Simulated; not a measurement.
# O6Ti2B2, a composed functional: a self-consistent calculation at fixed positions

Program: an electronic-structure code (development build), plane waves with its own PAW datasets. The cell is a slab in vacuum. It was generated, and needn't be a real material.

## Input

Lengths are in Å, energies in eV and positions fractional. Keys for the starting density, mixing and convergence are left out.

```yaml
crystal:
  lattice:
    - [5.715286, 0.0, 0.0]
    - [1.817633, -7.112115, 0.0]
    - [0.0, 0.0, 13.000394]
  atoms:
    - { symbol: O, position: [0.497565, 0.262868, 0.009781] }
    - { symbol: O, position: [0.327881, 0.399951, 0.164523] }
    - { symbol: O, position: [0.142945, 0.589923, 0.024485] }
    - { symbol: O, position: [0.15599, 0.082671, 0.113153] }
    - { symbol: O, position: [0.82616, 0.434633, 0.134222] }
    - { symbol: O, position: [0.468097, 0.76885, 0.123479] }
    - { symbol: Ti, position: [0.832834, 0.153495, 0.067859] }
    - { symbol: Ti, position: [0.818312, 0.660616, 0.06367] }
    - { symbol: B, position: [0.299022, 0.442748, 0.0708] }
    - { symbol: B, position: [0.327057, 0.908527, 0.069524] }
kpoints:
  mp_grid: { grid: [3, 3, 1], shift: [0.0, 0.0, 0.0] }
magnetization:
  spin_polarized: false
scf:
  occupations: { method: gaussian, width: 0.026 }
  lower_state_search: "off"
hamiltonian:
  pseudopotentials: { kind: paw }
  xc: { exchange: { pbe: 0.41, b88: 0.59 }, correlation: pbesol }
basis:
  ecutwfc: 420
```

## Result

- Free energy: -8742.0371 eV per cell, -874.2037 eV per atom (its zero depends on the PAW datasets)
- Energy extrapolated to zero smearing: -8742.0371 eV per cell
- Valence electrons: 66
- k-points at the start of the run: 5
- Spin: not polarised

Electrons near each atom are the smooth valence density's integral over a sphere (radii in Å: O 0.95, Ti 1.40, B 1.15). The spheres may overlap, only waves up to 11 Å⁻¹ are summed, and the values aren't ionic charges.

| Atom | Electrons |
|---|---|
| O 1 | 5.54 |
| O 2 | 5.80 |
| O 3 | 5.86 |
| O 4 | 5.68 |
| O 5 | 5.51 |
| O 6 | 5.77 |
| Ti 7 | 10.85 |
| Ti 8 | 11.18 |
| B 9 | 5.05 |
| B 10 | 3.82 |

Long-wave Fourier components of the smooth valence density, as the integral over the cell of the density times exp(-iG·r), in electrons:

| h k l | d, Å | Re | Im |
|---|---|---|---|
| 0 0 1 | 13.000 | 53.5 | -30.7 |
| 0 1 0 | 7.112 | -9.72 | -4.97 |
| 0 0 2 | 6.500 | 25.4 | -43.3 |
| 0 1 1 | 6.239 | -9.11 | 1.55 |
| 0 1 -1 | 6.239 | -4.51 | -8.29 |
| 1 0 0 | 5.537 | 2.52 | 2.95 |
| 1 0 1 | 5.094 | 3.26 | 3.25 |
| 1 0 -1 | 5.094 | 2.98 | 5.02 |
| 1 1 0 | 5.012 | -0.46 | -0.25 |
| 0 1 2 | 4.798 | -3.18 | 4.31 |
| 0 1 -2 | 4.798 | 0.42 | -5.16 |
| 1 1 1 | 4.676 | -5.99 | 1.92 |
| 1 1 -1 | 4.676 | 5.46 | 1.50 |
| 0 0 3 | 4.333 | 0.52 | -35.3 |

This state isn't known to be the ground state.
